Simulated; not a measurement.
# Au2Br5, PBE: a self-consistent calculation at fixed positions

Program: an electronic-structure code (development build), plane waves with its own PAW datasets. The cell is a crystal's, with a point defect. It was generated, and needn't be a real material.

## Input

Lengths are in Å, energies in eV and positions fractional. Keys for the starting density, mixing and convergence are left out.

```yaml
crystal:
  lattice:
    - [4.171519, 0.001482, -0.002619]
    - [0.001299, 3.645506, 0.005217]
    - [-0.007562, 0.017182, 12.041004]
  atoms:
    - { symbol: Au, position: [0.982288, 0.476702, 0.982573] }
    - { symbol: Au, position: [0.492623, 0.980017, 0.500362] }
    - { symbol: Br, position: [0.156821, 0.005039, 0.161821] }
    - { symbol: Br, position: [0.346992, 0.510247, 0.628313] }
    - { symbol: Br, position: [0.715205, 0.5493, 0.375427] }
    - { symbol: Br, position: [0.872022, 0.980238, 0.866884] }
    - { symbol: Br, position: [0.802888, 0.066513, 0.669185] }
kpoints:
  mp_grid: { grid: [4, 5, 2], shift: [0.5, 0.0, 0.5] }
magnetization:
  spin_polarized: false
scf:
  occupations: { method: fermi_dirac }
  lower_state_search: "off"
hamiltonian:
  pseudopotentials: { kind: paw }
  xc: pbe
total_charge: -2
basis:
  ecutwfc: 420
```

## Result

- Free energy: -40194.6890 eV per cell, -5742.0984 eV per atom (its zero depends on the PAW datasets)
- Energy extrapolated to zero smearing: -40194.6308 eV per cell
- Valence electrons: 75
- k-points at the start of the run: 20
- Spin: not polarised

Electrons near each atom are the smooth valence density's integral over a sphere (radii in Å: Au 1.40, Br 1.40). The spheres may overlap, only waves up to 11 Å⁻¹ are summed, and the values aren't ionic charges.

| Atom | Electrons |
|---|---|
| Au 1 | 18.10 |
| Au 2 | 18.27 |
| Br 3 | 6.13 |
| Br 4 | 6.52 |
| Br 5 | 6.32 |
| Br 6 | 6.63 |
| Br 7 | 6.56 |

Long-wave Fourier components of the smooth valence density, as its integral over the cell times exp(-iG·r), in electrons:

| h k l | d, Å | Re | Im |
|---|---|---|---|
| 0 0 1 | 12.041 | -4.69 | 7.14 |
| 0 0 2 | 6.021 | 26.6 | -0.78 |
| 1 0 0 | 4.171 | 3.49 | 5.27 |
| 0 0 3 | 4.014 | 2.00 | 6.42 |
| 1 0 -1 | 3.943 | 36.5 | -1.91 |
| 1 0 1 | 3.940 | 29.4 | 1.72 |
| 0 1 0 | 3.646 | 3.72 | -0.02 |
| 0 1 1 | 3.492 | -16.6 | -2.69 |
| 0 1 -1 | 3.486 | -19.9 | -4.41 |
| 1 0 -2 | 3.431 | 7.03 | -3.54 |
| 1 0 2 | 3.427 | -11.0 | 4.03 |
| 0 1 2 | 3.122 | -4.61 | -4.29 |
| 0 1 -2 | 3.114 | -0.88 | 5.18 |
| 0 0 4 | 3.010 | 10.8 | 9.61 |

This state isn't known to be the ground state.
